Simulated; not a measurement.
# Ir4Si2, PBE with spin-orbit coupling: a self-consistent calculation at fixed positions

Program: an electronic-structure code (development build), plane waves with its own PAW datasets. The cell is a known structure type with other elements put in, at an estimated volume. It was generated, and needn't be a real material.

## Input

Lengths are in Å, energies in eV and positions fractional. Keys for the starting density, mixing and convergence are left out.

```yaml
crystal:
  lattice:
    - [-2.85864082, 2.85864082, 2.40523267]
    - [2.85864082, -2.85864082, 2.40523267]
    - [2.85864082, 2.85864082, -2.40523267]
  atoms:
    - { symbol: Ir, position: [0.417, 0.417, 0.334], spin: 1, spin_axis: [0.60769, 0.60769, -0.5113] }
    - { symbol: Ir, position: [0.583, 0.917, 0.0], spin: 1, spin_axis: [0.60769, 0.60769, -0.5113] }
    - { symbol: Ir, position: [0.083, 0.083, 0.666], spin: 1, spin_axis: [0.60769, 0.60769, -0.5113] }
    - { symbol: Ir, position: [0.917, 0.583, 0.0], spin: 1, spin_axis: [0.60769, 0.60769, -0.5113] }
    - { symbol: Si, position: [0.0, 0.5, 0.5] }
    - { symbol: Si, position: [0.5, 0.0, 0.5] }
kpoints:
  mp_grid: { grid: [5, 5, 5], shift: [0.0, 0.0, 0.0] }
magnetization:
  noncollinear: true
  spin_orbit: true
scf:
  occupations: { method: fermi_dirac }
hamiltonian:
  pseudopotentials: { kind: paw_fr }
  xc: pbe
basis:
  ecutwfc: 420
```

## Result

- Free energy: -49141.0031 eV per cell, -8190.1672 eV per atom (its zero depends on the PAW datasets)
- Energy extrapolated to zero smearing: -49140.9333 eV per cell
- Valence electrons: 76
- k-points at the start of the run: 39
- Spin: spinor wavefunctions, with every site's spin moment under 0.01 μB

Electrons near each atom are the smooth valence density's integral over a sphere (radii in Å: Ir 1.40, Si 1.40). The spheres may overlap, only waves up to 11 Å⁻¹ are summed, and the values aren't ionic charges.

| Atom | Electrons |
|---|---|
| Ir 1 | 16.28 |
| Ir 2 | 16.28 |
| Ir 3 | 16.28 |
| Ir 4 | 16.28 |
| Si 5 | 4.70 |
| Si 6 | 4.70 |

Long-wave Fourier components of the smooth valence density, as the integral over the cell of the density times exp(-iG·r), in electrons:

| h k l | d, Å | Re | Im |
|---|---|---|---|
| 0 0 1 | 4.043 | 8.41 | 0.00 |
| 1 -1 0 | 4.043 | 8.41 | 0.00 |
| 1 -1 1 | 2.859 | -17.3 | 0.00 |
| 1 -1 -1 | 2.859 | -17.3 | 0.00 |
| 1 1 -1 | 2.405 | -29.9 | 0.00 |
| 0 1 1 | 2.258 | 0.00 | 20.9 |
| 0 1 -2 | 2.258 | 0.00 | 20.9 |
| 1 0 1 | 2.258 | 0.00 | 20.9 |
| 1 0 -2 | 2.258 | 0.00 | 20.9 |
| 1 -2 0 | 2.258 | 0.00 | 20.9 |
| 1 -2 1 | 2.258 | 0.00 | 20.9 |
| 2 -1 0 | 2.258 | 0.00 | -20.9 |
| 2 -1 -1 | 2.258 | 0.00 | -20.9 |
| 0 2 -1 | 2.067 | -6.11 | 0.00 |

This state isn't known to be the ground state.
